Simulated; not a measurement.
# Yb2NO3Al, r2SCAN: a self-consistent calculation at fixed positions

Program: an electronic-structure code (development build), plane waves with its own PAW datasets. The cell is a known structure type with other elements put in, at an estimated volume. It was generated, and needn't be a real material.

## Input

Lengths are in Å, energies in eV and positions fractional. Keys for the starting density, mixing and convergence are left out.

```yaml
crystal:
  lattice:
    - [0.0, 3.51519, 0.0]
    - [3.51519, 0.0, 0.0]
    - [1.757595, 1.757595, -5.944728]
  atoms:
    - { symbol: Yb, position: [0.6517, 0.6517, 0.6966] }
    - { symbol: "N", position: [0.17, 0.17, 0.66] }
    - { symbol: O, position: [0.5086, 0.0086, 0.9828] }
    - { symbol: O, position: [0.0086, 0.5086, 0.9828] }
    - { symbol: Al, position: [0.0, 0.0, 0.0] }
    - { symbol: O, position: [0.8335, 0.8335, 0.333] }
    - { symbol: Yb, position: [0.3649, 0.3649, 0.2702] }
kpoints:
  mp_grid: { grid: [5, 5, 3], shift: [0.0, 0.0, 0.0] }
magnetization:
  spin_polarized: false
scf:
  occupations: { method: tetrahedron }
  lower_state_search: standard
hamiltonian:
  pseudopotentials: { kind: paw }
  xc: r2scan
basis:
  ecutwfc: 500
```

## Result

- Free energy: -30253.4260 eV per cell, -4321.9180 eV per atom (its zero depends on the PAW datasets)
- Valence electrons: 74
- k-points at the start of the run: 24
- Spin: not polarised

Electrons near each atom are the smooth valence density's integral over a sphere (radii in Å: Yb 1.40, N 1.02, O 0.95, Al 1.40). The spheres may overlap, only waves up to 11 Å⁻¹ are summed, and the values aren't ionic charges.

| Atom | Electrons |
|---|---|
| Yb 1 | 22.17 |
| N 2 | 4.86 |
| O 3 | 5.98 |
| O 4 | 5.98 |
| Al 5 | 5.23 |
| O 6 | 5.78 |
| Yb 7 | 22.13 |

Long-wave Fourier components of the smooth valence density, as its integral over the cell times exp(-iG·r), in electrons:

| h k l | d, Å | Re | Im |
|---|---|---|---|
| 0 0 1 | 5.945 | -1.84 | -0.71 |
| 0 1 0 | 3.371 | -16.7 | 1.92 |
| 0 1 1 | 3.371 | -16.7 | -1.92 |
| 1 0 0 | 3.371 | -16.7 | 1.92 |
| 1 0 1 | 3.371 | -16.7 | -1.92 |
| 0 0 2 | 2.972 | -22.8 | -3.35 |
| 0 1 2 | 2.630 | 19.9 | 4.05 |
| 0 1 -1 | 2.630 | 19.9 | -4.05 |
| 1 0 2 | 2.630 | 19.9 | 4.05 |
| 1 0 -1 | 2.630 | 19.9 | -4.05 |
| 1 1 1 | 2.486 | 28.0 | 0.00 |
| 1 -1 0 | 2.486 | 28.0 | 0.00 |
| 1 1 0 | 2.293 | -16.7 | 2.41 |
| 1 1 2 | 2.293 | -16.7 | -2.41 |

This state isn't known to be the ground state.
